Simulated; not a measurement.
# GdBi2Pt4I, a composed functional: a self-consistent calculation at fixed positions

Program: an electronic-structure code (development build), plane waves with its own PAW datasets. The cell is a known structure type with other elements put in, at an estimated volume. It was generated, and needn't be a real material.

## Input

Lengths are in Å, energies in eV and positions fractional. Keys for the starting density, mixing and convergence are left out.

```yaml
crystal:
  lattice:
    - [4.195179, 0.0, 0.0]
    - [0.0, 4.195179, 0.0]
    - [0.0, 0.0, 10.23548]
  atoms:
    - { symbol: Gd, position: [0.0, 0.0, 0.0] }
    - { symbol: Bi, position: [0.5, 0.5, 0.7396] }
    - { symbol: Bi, position: [0.5, 0.5, 0.2604] }
    - { symbol: Pt, position: [0.5, 0.0, 0.856] }
    - { symbol: Pt, position: [0.0, 0.5, 0.856] }
    - { symbol: Pt, position: [0.5, 0.0, 0.144] }
    - { symbol: Pt, position: [0.0, 0.5, 0.144] }
    - { symbol: I, position: [0.0, 0.0, 0.5] }
kpoints:
  mp_grid: { grid: [4, 4, 2], shift: [0.5, 0.5, 0.0] }
magnetization:
  spin_polarized: false
scf:
  occupations: { method: fermi_dirac, width: 0.1214 }
  lower_state_search: standard
hamiltonian:
  pseudopotentials: { kind: paw }
  xc: { exchange: r2scan, correlation: pbe }
basis:
  ecutwfc: 500
```

## Result

- Free energy: -91817.3377 eV per cell, -11477.1672 eV per atom (its zero depends on the PAW datasets)
- Energy extrapolated to zero smearing: -91817.1326 eV per cell
- Valence electrons: 137
- k-points at the start of the run: 16 (the crystal's symmetry wasn't imposed)
- Spin: not polarised

Electrons near each atom are the smooth valence density's integral over a sphere (radii in Å: Gd 1.40, Bi 1.40, Pt 1.40, I 1.40). The spheres may overlap, only waves up to 11 Å⁻¹ are summed, and the values aren't ionic charges.

| Atom | Electrons |
|---|---|
| Gd 1 | 16.79 |
| Bi 2 | 13.47 |
| Bi 3 | 13.47 |
| Pt 4 | 17.56 |
| Pt 5 | 17.56 |
| Pt 6 | 17.56 |
| Pt 7 | 17.56 |
| I 8 | 15.04 |

Long-wave Fourier components of the smooth valence density, as its integral over the cell times exp(-iG·r), in electrons:

| h k l | d, Å | Re | Im |
|---|---|---|---|
| 0 0 1 | 10.236 | 41.3 | 0.00 |
| 0 0 2 | 5.118 | -8.61 | 0.00 |
| 0 1 0 | 4.195 | 5.28 | 0.00 |
| 1 0 0 | 4.195 | 5.28 | 0.00 |
| 0 1 1 | 3.882 | 1.78 | 0.00 |
| 0 1 -1 | 3.882 | 1.78 | 0.00 |
| 1 0 1 | 3.882 | 1.78 | 0.00 |
| 1 0 -1 | 3.882 | 1.78 | 0.00 |
| 0 0 3 | 3.412 | -40.3 | 0.00 |
| 0 1 2 | 3.244 | 38.9 | 0.00 |
| 0 1 -2 | 3.244 | 38.9 | 0.00 |
| 1 0 2 | 3.244 | 38.9 | 0.00 |
| 1 0 -2 | 3.244 | 38.9 | 0.00 |
| 1 1 0 | 2.966 | -7.16 | 0.00 |

This state isn't known to be the ground state.
